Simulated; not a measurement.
# ReScSr2O6, PBE +U with spin-orbit coupling: a self-consistent calculation at fixed positions

Program: an electronic-structure code (development build), plane waves with its own PAW datasets. The cell is a known structure type with other elements put in, at an estimated volume. It was generated, and needn't be a real material.

## Input

Lengths are in Å, energies in eV and positions fractional. Keys for the starting density, mixing and convergence are left out.

```yaml
crystal:
  lattice:
    - [0.0, 4.06452115, 4.06452115]
    - [4.06452115, 0.0, 4.06452115]
    - [4.06452115, 4.06452115, 0.0]
  atoms:
    - { symbol: Re, position: [0.0, 0.0, 0.0] }
    - { symbol: Sc, position: [0.5, 0.5, 0.5] }
    - { symbol: Sr, position: [0.25, 0.25, 0.25] }
    - { symbol: Sr, position: [0.75, 0.75, 0.75] }
    - { symbol: O, position: [0.760793329, 0.239206671, 0.239206671] }
    - { symbol: O, position: [0.239206671, 0.760793329, 0.760793329] }
    - { symbol: O, position: [0.239206671, 0.760793329, 0.239206671] }
    - { symbol: O, position: [0.760793329, 0.239206671, 0.760793329] }
    - { symbol: O, position: [0.239206671, 0.239206671, 0.760793329] }
    - { symbol: O, position: [0.760793329, 0.760793329, 0.239206671] }
kpoints:
  mp_grid: { grid: [4, 4, 4], shift: [0.0, 0.0, 0.0] }
magnetization:
  noncollinear: true
  spin_orbit: true
scf:
  occupations: { method: fermi_dirac, width: 0.0708 }
hamiltonian:
  pseudopotentials: { kind: paw_fr }
  xc: pbe
  hubbard:
    projectors: all-electron-ortho-atomic
    sites: [{ species: Re, l: d, u_eff: 1.14 }]
basis:
  ecutwfc: 420
```

## Result

- Free energy: -23535.5550 eV per cell, -2353.5555 eV per atom (its zero depends on the PAW datasets)
- Energy extrapolated to zero smearing: -23535.5206 eV per cell
- Valence electrons: 82
- k-points at the start of the run: 8
- Spin: spinor wavefunctions, with every site's spin moment under 0.01 μB

Electrons near each atom are the smooth valence density's integral over a sphere (radii in Å: Re 1.40, Sc 1.40, Sr 1.40, O 0.95). The spheres may overlap, only waves up to 11 Å⁻¹ are summed, and the values aren't ionic charges.

| Atom | Electrons |
|---|---|
| Re 1 | 14.56 |
| Sc 2 | 10.04 |
| Sr 3 | 7.98 |
| Sr 4 | 7.98 |
| O 5 | 5.73 |
| O 6 | 5.73 |
| O 7 | 5.73 |
| O 8 | 5.73 |
| O 9 | 5.73 |
| O 10 | 5.73 |

Eigenvalues of the Hubbard occupation matrices (spin and orbital together):

- Re 1 5d: 0.38 0.38 0.40 0.40 0.40 0.40 0.65 0.65 0.65 0.65

Long-wave Fourier components of the smooth valence density, as the integral over the cell of the density times exp(-iG·r), in electrons:

| h k l | d, Å | Re | Im |
|---|---|---|---|
| 0 0 1 | 4.693 | 5.04 | 0.00 |
| 0 1 0 | 4.693 | 5.04 | 0.00 |
| 1 0 0 | 4.693 | 5.04 | 0.00 |
| 1 1 1 | 4.693 | 5.04 | 0.00 |
| 0 1 1 | 4.064 | 16.2 | 0.00 |
| 1 0 1 | 4.064 | 16.2 | 0.00 |
| 1 1 0 | 4.064 | 16.2 | 0.00 |
| 0 1 -1 | 2.874 | 13.9 | 0.00 |
| 1 0 -1 | 2.874 | 13.9 | 0.00 |
| 1 1 2 | 2.874 | 13.9 | 0.00 |
| 1 2 1 | 2.874 | 13.9 | 0.00 |
| 1 -1 0 | 2.874 | 13.9 | 0.00 |
| 2 1 1 | 2.874 | 13.9 | 0.00 |
| 0 1 2 | 2.451 | 0.60 | 0.00 |

A later search on this cell and these settings reached a state 9.1 meV per atom lower, so the state above isn't the ground state.
